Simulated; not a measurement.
# Rh2, PBE: a self-consistent calculation at fixed positions

Program: an electronic-structure code (development build), plane waves with its own PAW datasets. The cell is a known structure type with other elements put in, then strained and with its atoms displaced. It was generated, and needn't be a real material.

## Input

Lengths are in Å, energies in eV and positions fractional. Keys for the starting density, mixing and convergence are left out.

```yaml
crystal:
  lattice:
    - [2.701456, -0.007477, -0.004161]
    - [-1.357203, 2.353486, 0.003971]
    - [-0.006589, 0.003457, 4.311387]
  atoms:
    - { symbol: Rh, position: [0.357852, 0.636823, 0.24219] }
    - { symbol: Rh, position: [0.651995, 0.331408, 0.785494] }
kpoints:
  mp_grid: { grid: [8, 8, 4], shift: [0.0, 0.5, 0.5] }
magnetization:
  spin_polarized: false
scf:
  occupations: { method: fermi_dirac }
  lower_state_search: "off"
hamiltonian:
  pseudopotentials: { kind: paw }
  xc: pbe
basis:
  ecutwfc: 420
```

## Result

- Free energy: -12805.4394 eV per cell, -6402.7197 eV per atom (its zero depends on the PAW datasets)
- Energy extrapolated to zero smearing: -12805.3802 eV per cell
- Valence electrons: 34
- k-points at the start of the run: 128
- Spin: not polarised

Electrons near each atom are the smooth valence density's integral over a sphere (radii in Å: Rh 1.40). The spheres may overlap, only waves up to 11 Å⁻¹ are summed, and the values aren't ionic charges.

| Atom | Electrons |
|---|---|
| Rh 1 | 16.53 |
| Rh 2 | 16.53 |

Long-wave Fourier components of the smooth valence density, as its integral over the cell times exp(-iG·r), in electrons:

| h k l | d, Å | Re | Im |
|---|---|---|---|
| 0 0 1 | 4.311 | 3.63 | -0.32 |
| 0 1 0 | 2.350 | -9.47 | -0.95 |
| 1 -1 0 | 2.348 | -5.04 | 0.66 |
| 1 0 0 | 2.337 | -9.92 | 0.31 |
| 0 0 2 | 2.156 | -14.1 | 2.47 |
| 1 -1 -1 | 2.065 | -13.7 | 0.60 |
| 0 1 1 | 2.065 | 10.2 | 0.13 |
| 0 1 -1 | 2.062 | -12.1 | -2.29 |
| 1 -1 1 | 2.059 | 12.2 | -2.70 |
| 1 0 -1 | 2.056 | 9.77 | 0.55 |
| 1 0 1 | 2.053 | -12.0 | 1.42 |
| 1 -1 -2 | 1.591 | 0.37 | 0.02 |
| 0 1 2 | 1.590 | 6.71 | -0.50 |
| 0 1 -2 | 1.587 | 2.74 | 0.77 |

This state isn't known to be the ground state.
